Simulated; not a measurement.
# TeCl5, a composed functional: a self-consistent calculation at fixed positions

Program: an electronic-structure code (development build), plane waves with its own PAW datasets. The system is an isolated atom, molecule or cluster in a periodic box.

## Input

Lengths are in Å, energies in eV and positions fractional. Keys for the starting density, mixing and convergence are left out.

```yaml
crystal:
  lattice:
    - [13.375593, 0.0, 0.0]
    - [0.0, 13.375593, 0.0]
    - [0.0, 0.0, 13.375593]
  atoms:
    - { symbol: Te, position: [0.5, 0.5, 0.5] }
    - { symbol: Cl, position: [0.6811165, 0.5, 0.5] }
    - { symbol: Cl, position: [0.5, 0.6811165, 0.5] }
    - { symbol: Cl, position: [0.5, 0.5, 0.3188835] }
    - { symbol: Cl, position: [0.3188835, 0.5, 0.5] }
    - { symbol: Cl, position: [0.5, 0.5, 0.6811165] }
kpoints:
  mp_grid: { grid: [1, 1, 1], shift: [0, 0, 0] }
magnetization:
  spin_polarized: false
scf:
  occupations: { method: fermi_dirac }
hamiltonian:
  pseudopotentials: { kind: paw }
  xc: { exchange: pbe, correlation: pbe, exx: { coeff: 0.329 } }
basis:
  ecutwfc: 420
```

## Result

- Free energy: -12388.8407 eV per cell, -2064.8068 eV per atom (its zero depends on the PAW datasets)
- Valence electrons: 51
- k-points at the start of the run: 1
- Spin: not polarised

Electrons near each atom are the smooth valence density's integral over a sphere (radii in Å: Te 1.40, Cl 1.28). The spheres may overlap, only waves up to 11 Å⁻¹ are summed, and the values aren't ionic charges.

| Atom | Electrons |
|---|---|
| Te 1 | 13.91 |
| Cl 2 | 6.16 |
| Cl 3 | 6.14 |
| Cl 4 | 6.16 |
| Cl 5 | 6.16 |
| Cl 6 | 6.16 |

Long-wave Fourier components of the smooth valence density, as its integral over the cell times exp(-iG·r), in electrons:

| h k l | d, Å | Re | Im |
|---|---|---|---|
| 0 0 1 | 13.376 | -41.2 | 0.00 |
| 0 1 0 | 13.376 | -45.3 | 6.22 |
| 1 0 0 | 13.376 | -41.2 | 0.00 |
| 0 1 1 | 9.458 | 36.0 | -6.00 |
| 0 1 -1 | 9.458 | 36.0 | -6.00 |
| 1 0 1 | 9.458 | 32.2 | 0.00 |
| 1 0 -1 | 9.458 | 32.2 | 0.00 |
| 1 1 0 | 9.458 | 36.0 | -6.00 |
| 1 -1 0 | 9.458 | 36.0 | 6.00 |
| 1 1 1 | 7.722 | -27.5 | 5.79 |
| 1 1 -1 | 7.722 | -27.5 | 5.79 |
| 1 -1 1 | 7.722 | -27.5 | -5.79 |
| 1 -1 -1 | 7.722 | -27.5 | -5.79 |
| 0 0 2 | 6.688 | 23.9 | 0.00 |

This state isn't known to be the ground state.
